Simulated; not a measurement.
# YCl5LiCs2, a composed functional: a self-consistent calculation at fixed positions

Program: an electronic-structure code (development build), plane waves with its own PAW datasets. The cell is a crystal's, with a point defect. It was generated, and needn't be a real material.

## Input

Lengths are in Å, energies in eV and positions fractional. Keys for the starting density, mixing and convergence are left out.

```yaml
crystal:
  lattice:
    - [0.148292, 5.204111, 5.184572]
    - [5.587348, 0.049, 5.283864]
    - [5.574485, 5.290539, 0.061864]
  atoms:
    - { symbol: "Y", position: [0.007293, 0.994733, 0.005609] }
    - { symbol: Cl, position: [0.272328, 0.764164, 0.212664] }
    - { symbol: Cl, position: [0.237521, 0.762689, 0.757779] }
    - { symbol: Cl, position: [0.738008, 0.244967, 0.769886] }
    - { symbol: Cl, position: [0.240257, 0.235157, 0.76194] }
    - { symbol: Cl, position: [0.750121, 0.760952, 0.253418] }
    - { symbol: Li, position: [0.48103, 0.52596, 0.494944] }
    - { symbol: Cs, position: [0.241722, 0.212354, 0.259451] }
    - { symbol: Cs, position: [0.74314, 0.774992, 0.747926] }
kpoints:
  mp_grid: { grid: [3, 3, 3], shift: [0.5, 0.0, 0.0] }
magnetization:
  spin_polarized: false
scf:
  occupations: { method: fermi_dirac, width: 0.1356 }
  lower_state_search: "off"
hamiltonian:
  pseudopotentials: { kind: paw }
  xc: { exchange: r2scan, correlation: pbesol }
basis:
  ecutwfc: 500
```

## Result

- Free energy: -20916.4184 eV per cell, -2324.0465 eV per atom (its zero depends on the PAW datasets)
- Energy extrapolated to zero smearing: -20916.3429 eV per cell
- Valence electrons: 67
- k-points at the start of the run: 14
- Spin: not polarised

Electrons near each atom are the smooth valence density's integral over a sphere (radii in Å: Y 1.40, Cl 1.28, Li 1.40, Cs 1.40). The spheres may overlap, only waves up to 11 Å⁻¹ are summed, and the values aren't ionic charges.

| Atom | Electrons |
|---|---|
| Y 1 | 8.90 |
| Cl 2 | 6.32 |
| Cl 3 | 6.28 |
| Cl 4 | 6.27 |
| Cl 5 | 6.31 |
| Cl 6 | 6.30 |
| Li 7 | 2.34 |
| Cs 8 | 6.68 |
| Cs 9 | 6.68 |

Long-wave Fourier components of the smooth valence density, as its integral over the cell times exp(-iG·r), in electrons:

| h k l | d, Å | Re | Im |
|---|---|---|---|
| 1 1 1 | 6.221 | 5.62 | 5.51 |
| 0 1 0 | 6.150 | 11.1 | 6.68 |
| 0 0 1 | 6.130 | 8.59 | 5.72 |
| 1 0 0 | 6.000 | 5.83 | -6.46 |
| 0 1 1 | 5.503 | 15.6 | 0.07 |
| 1 0 1 | 5.221 | 4.12 | -0.91 |
| 1 1 0 | 5.201 | 4.33 | -2.40 |
| 1 2 1 | 3.839 | 12.1 | 0.60 |
| 1 1 2 | 3.837 | 12.6 | -0.65 |
| 1 -1 0 | 3.741 | 12.0 | -0.42 |
| 1 0 -1 | 3.724 | 11.8 | -1.37 |
| 0 1 -1 | 3.699 | 3.27 | 0.62 |
| 2 1 1 | 3.671 | 3.03 | 0.77 |
| 1 2 2 | 3.335 | 7.73 | -3.79 |

This state isn't known to be the ground state.
